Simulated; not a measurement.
# Co3TbSi2, PBE: a self-consistent calculation at fixed positions

Program: an electronic-structure code (development build), plane waves with its own PAW datasets. The cell is a known structure type with other elements put in, then strained and with its atoms displaced. It was generated, and needn't be a real material.

## Input

Lengths are in Å, energies in eV and positions fractional. Keys for the starting density, mixing and convergence are left out.

```yaml
crystal:
  lattice:
    - [5.580823, -0.008809, 0.016253]
    - [-2.79804, 4.776979, -0.010687]
    - [0.009846, -0.001791, 3.348411]
  atoms:
    - { symbol: Co, position: [0.504615, 0.031059, 0.506012], spin: 3.0 }
    - { symbol: Co, position: [0.457066, 0.47527, 0.498485], spin: 3.0 }
    - { symbol: Co, position: [0.007903, 0.521936, 0.508356], spin: 3.0 }
    - { symbol: Tb, position: [0.008369, 0.028334, 0.983145], spin: 6.0 }
    - { symbol: Si, position: [0.325015, 0.658896, 0.047585] }
    - { symbol: Si, position: [0.669876, 0.31942, 0.961306] }
kpoints:
  mp_grid: { grid: [4, 4, 5], shift: [0.5, 0.0, 0.5] }
magnetization:
  spin_polarized: true
scf:
  occupations: { method: gaussian, width: 0.1162 }
hamiltonian:
  pseudopotentials: { kind: paw }
  xc: pbe
basis:
  ecutwfc: 420
```

## Result

- Free energy: -26596.5310 eV per cell, -4432.7552 eV per atom (its zero depends on the PAW datasets)
- Energy extrapolated to zero smearing: -26596.5158 eV per cell
- Valence electrons: 78
- k-points at the start of the run: 40
- Spin: collinear
- Total spin moment of the cell: about 6.0 μB

Electrons near each atom are the smooth valence density's integral over a sphere (radii in Å: Co 1.39, Tb 1.40, Si 1.40). The spheres may overlap, only waves up to 11 Å⁻¹ are summed, and the values aren't ionic charges. The spin moments are the program's own, from other spheres that don't overlap.

| Atom | Electrons | Spin moment, μB |
|---|---|---|
| Co 1 | 17.13 | 0.01 |
| Co 2 | 17.01 | 0.04 |
| Co 3 | 17.08 | 0.01 |
| Tb 4 | 16.70 | 5.87 |
| Si 5 | 3.95 | 0.00 |
| Si 6 | 4.04 | 0.00 |

Long-wave Fourier components of the smooth valence density, as its integral over the cell times exp(-iG·r), in electrons:

| h k l | d, Å | Re | Im |
|---|---|---|---|
| 1 -1 0 | 4.824 | -2.52 | -0.04 |
| 1 0 0 | 4.811 | -1.66 | -5.18 |
| 0 1 0 | 4.773 | -2.44 | -6.05 |
| 0 0 1 | 3.348 | -24.8 | 2.33 |
| 2 -1 0 | 2.790 | 1.06 | -2.68 |
| 1 -2 0 | 2.768 | 0.22 | 1.83 |
| 1 1 0 | 2.760 | -0.66 | 7.67 |
| 1 -1 1 | 2.758 | 22.1 | 2.95 |
| 1 0 1 | 2.754 | 21.1 | 4.34 |
| 1 -1 -1 | 2.744 | 21.1 | 3.12 |
| 1 0 -1 | 2.743 | 21.9 | 1.47 |
| 0 1 -1 | 2.742 | 21.1 | -0.51 |
| 0 1 1 | 2.740 | 22.3 | 1.73 |
| 2 -2 0 | 2.412 | 40.9 | 10.5 |

This state isn't known to be the ground state. An open f shell has many self-consistent states, and a run often ends in a higher one.
